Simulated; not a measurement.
# Cu2, PBE: a self-consistent calculation at fixed positions

Program: an electronic-structure code (development build), plane waves with its own PAW datasets. The system is an isolated atom, molecule or cluster in a periodic box.

## Input

Lengths are in Å, energies in eV and positions fractional. Keys for the starting density, mixing and convergence are left out.

```yaml
crystal:
  lattice:
    - [11.724285, 0.0, 0.0]
    - [0.0, 9.340169, 0.0]
    - [0.0, 0.0, 7.514705]
  atoms:
    - { symbol: Cu, position: [0.530534, 0.150475, 0.374146] }
    - { symbol: Cu, position: [0.311512, 0.290915, 0.221358] }
kpoints:
  mp_grid: { grid: [1, 1, 1], shift: [0.0, 0.0, 0.0] }
magnetization:
  spin_polarized: false
scf:
  occupations: { method: fermi_dirac }
  lower_state_search: "off"
hamiltonian:
  pseudopotentials: { kind: paw }
  xc: pbe
basis:
  ecutwfc: 420
```

## Result

- Free energy: -13244.5084 eV per cell, -6622.2542 eV per atom (its zero depends on the PAW datasets)
- Energy extrapolated to zero smearing: -13244.4979 eV per cell
- Valence electrons: 38
- k-points at the start of the run: 1
- Spin: not polarised

Electrons near each atom are the smooth valence density's integral over a sphere (radii in Å: Cu 1.40). The spheres may overlap, only waves up to 11 Å⁻¹ are summed, and the values aren't ionic charges.

| Atom | Electrons |
|---|---|
| Cu 1 | 17.90 |
| Cu 2 | 17.90 |

Long-wave Fourier components of the smooth valence density, as its integral over the cell times exp(-iG·r), in electrons:

| h k l | d, Å | Re | Im |
|---|---|---|---|
| 1 0 0 | 11.724 | -25.4 | -13.7 |
| 0 1 0 | 9.340 | 6.09 | -32.7 |
| 0 0 1 | 7.515 | -9.47 | -30.6 |
| 1 1 0 | 7.305 | -22.0 | 27.1 |
| 1 -1 0 | 7.305 | 4.79 | -14.8 |
| 1 0 1 | 6.327 | -2.74 | 13.8 |
| 1 0 -1 | 6.327 | 24.7 | -24.2 |
| 2 0 0 | 5.862 | 3.84 | 5.88 |
| 0 1 1 | 5.855 | -34.7 | 4.04 |
| 0 1 -1 | 5.855 | 18.9 | 9.91 |
| 1 1 1 | 5.238 | 23.9 | 9.56 |
| 1 1 -1 | 5.238 | -18.6 | -27.8 |
| 1 -1 1 | 5.238 | 1.06 | 0.01 |
| 1 -1 -1 | 5.238 | 22.4 | 15.8 |

This state isn't known to be the ground state.
